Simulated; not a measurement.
# Mo6Cl2, a composed functional: a self-consistent calculation at fixed positions

Program: an electronic-structure code (development build), plane waves with its own PAW datasets. The cell is a known structure type with other elements put in, at an estimated volume. It was generated, and needn't be a real material.

## Input

Lengths are in Å, energies in eV and positions fractional. Keys for the starting density, mixing and convergence are left out.

```yaml
crystal:
  lattice:
    - [5.19730821, 0.0, 0.0]
    - [0.0, 5.19730821, 0.0]
    - [0.0, 0.0, 5.19730821]
  atoms:
    - { symbol: Mo, position: [0.25, 0.0, 0.5] }
    - { symbol: Mo, position: [0.5, 0.75, 0.0] }
    - { symbol: Mo, position: [0.75, 0.0, 0.5] }
    - { symbol: Mo, position: [0.5, 0.25, 0.0] }
    - { symbol: Mo, position: [0.0, 0.5, 0.75] }
    - { symbol: Mo, position: [0.0, 0.5, 0.25] }
    - { symbol: Cl, position: [0.0, 0.0, 0.0] }
    - { symbol: Cl, position: [0.5, 0.5, 0.5] }
kpoints:
  mp_grid: { grid: [4, 4, 4], shift: [0.0, 0.0, 0.0] }
magnetization:
  spin_polarized: false
scf:
  occupations: { method: fermi_dirac }
  lower_state_search: "off"
hamiltonian:
  pseudopotentials: { kind: paw }
  xc:
    exchange: { pbe: { weight: 1.0, kappa: 1.179, mu: 0.1012 } }
    correlation: { pbe: { weight: 1.0, beta: 0.0624 } }
basis:
  ecutwfc: 420
```

## Result

- Free energy: -31355.1356 eV per cell, -3919.3919 eV per atom (its zero depends on the PAW datasets)
- Energy extrapolated to zero smearing: -31354.9473 eV per cell
- Valence electrons: 98
- k-points at the start of the run: 10
- Spin: not polarised

Electrons near each atom are the smooth valence density's integral over a sphere (radii in Å: Mo 1.40, Cl 1.28). The spheres may overlap, only waves up to 11 Å⁻¹ are summed, and the values aren't ionic charges.

| Atom | Electrons |
|---|---|
| Mo 1 | 12.51 |
| Mo 2 | 12.51 |
| Mo 3 | 12.51 |
| Mo 4 | 12.51 |
| Mo 5 | 12.51 |
| Mo 6 | 12.51 |
| Cl 7 | 6.17 |
| Cl 8 | 6.17 |

Long-wave Fourier components of the smooth valence density, as its integral over the cell times exp(-iG·r), in electrons:

| h k l | d, Å | Re | Im |
|---|---|---|---|
| 0 1 1 | 3.675 | -9.97 | 0.00 |
| 0 1 -1 | 3.675 | -9.97 | 0.00 |
| 1 0 1 | 3.675 | -9.97 | 0.00 |
| 1 0 -1 | 3.675 | -9.97 | 0.00 |
| 1 1 0 | 3.675 | -9.97 | 0.00 |
| 1 -1 0 | 3.675 | -9.97 | 0.00 |
| 0 0 2 | 2.599 | 18.5 | 0.00 |
| 0 2 0 | 2.599 | 18.5 | 0.00 |
| 2 0 0 | 2.599 | 18.5 | 0.00 |
| 0 1 2 | 2.324 | 22.0 | 0.00 |
| 0 1 -2 | 2.324 | 22.0 | 0.00 |
| 0 2 1 | 2.324 | -22.0 | 0.00 |
| 0 2 -1 | 2.324 | -22.0 | 0.00 |
| 1 0 2 | 2.324 | -22.0 | 0.00 |

This state isn't known to be the ground state.
